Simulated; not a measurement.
# Co2Zn2, r2SCAN with spin-orbit coupling: a self-consistent calculation at fixed positions

Program: an electronic-structure code (development build), plane waves with its own PAW datasets. The cell is a known structure type with other elements put in, at an estimated volume. It was generated, and needn't be a real material.

## Input

Lengths are in Å, energies in eV and positions fractional. Keys for the starting density, mixing and convergence are left out.

```yaml
crystal:
  lattice:
    - [2.767373, 2.767373, 0.0]
    - [2.767373, -2.767373, 0.0]
    - [0.0, 0.0, 2.767373]
  atoms:
    - { symbol: Co, position: [0.0, 0.0, 0.0], spin: 3, spin_axis: [0.6093, 0.60616, -0.51119] }
    - { symbol: Co, position: [0.5, 0.5, 0.0], spin: 3, spin_axis: [0.6093, 0.60616, -0.51119] }
    - { symbol: Zn, position: [0.0, 0.5, 0.5] }
    - { symbol: Zn, position: [0.5, 0.0, 0.5] }
kpoints:
  mp_grid: { grid: [5, 5, 6], shift: [0.5, 0.5, 0.0] }
magnetization:
  noncollinear: true
  spin_orbit: true
scf:
  occupations: { method: fermi_dirac }
hamiltonian:
  pseudopotentials: { kind: paw_fr }
  xc: r2scan
basis:
  ecutwfc: 500
```

## Result

- Free energy: -16906.5316 eV per cell, -4226.6329 eV per atom (its zero depends on the PAW datasets)
- Energy extrapolated to zero smearing: -16906.4689 eV per cell
- Valence electrons: 58
- k-points at the start of the run: 76
- Spin: spinor wavefunctions
- Total spin moment of the cell: about (0.8, 0.7, -0.6) μB

Electrons near each atom are the smooth valence density's integral over a sphere (radii in Å: Co 1.39, Zn 1.40). The spheres may overlap, only waves up to 11 Å⁻¹ are summed, and the values aren't ionic charges. The spin moments are the program's own, under a smooth weight round each atom that overlaps its neighbours', so an atom can show some of a neighbour's spin and they needn't add up to the total.

| Atom | Electrons | Spin moment (x, y, z), μB |
|---|---|---|
| Co 1 | 17.03 | 0.40, 0.40, -0.34 |
| Co 2 | 17.03 | 0.40, 0.40, -0.34 |
| Zn 3 | 11.99 | -0.02, -0.02, 0.01 |
| Zn 4 | 11.99 | -0.02, -0.02, 0.01 |

Long-wave Fourier components of the smooth valence density, as the integral over the cell of the density times exp(-iG·r), in electrons:

| h k l | d, Å | Re | Im |
|---|---|---|---|
| 0 0 1 | 2.767 | 8.04 | 0.00 |
| 1 1 0 | 2.767 | 8.07 | 0.00 |
| 1 -1 0 | 2.767 | 8.07 | 0.00 |
| 0 2 0 | 1.957 | 31.2 | 0.00 |
| 1 1 1 | 1.957 | 31.2 | 0.00 |
| 1 1 -1 | 1.957 | 31.2 | 0.00 |
| 1 -1 1 | 1.957 | 31.2 | 0.00 |
| 1 -1 -1 | 1.957 | 31.2 | 0.00 |
| 2 0 0 | 1.957 | 31.2 | 0.00 |
| 0 2 1 | 1.598 | 5.02 | 0.00 |
| 0 2 -1 | 1.598 | 5.02 | 0.00 |
| 2 0 1 | 1.598 | 5.02 | 0.00 |
| 2 0 -1 | 1.598 | 5.02 | 0.00 |
| 0 0 2 | 1.384 | 21.5 | 0.00 |

A later search on this cell and these settings reached a state 3.3 meV per atom lower, so the state above isn't the ground state.
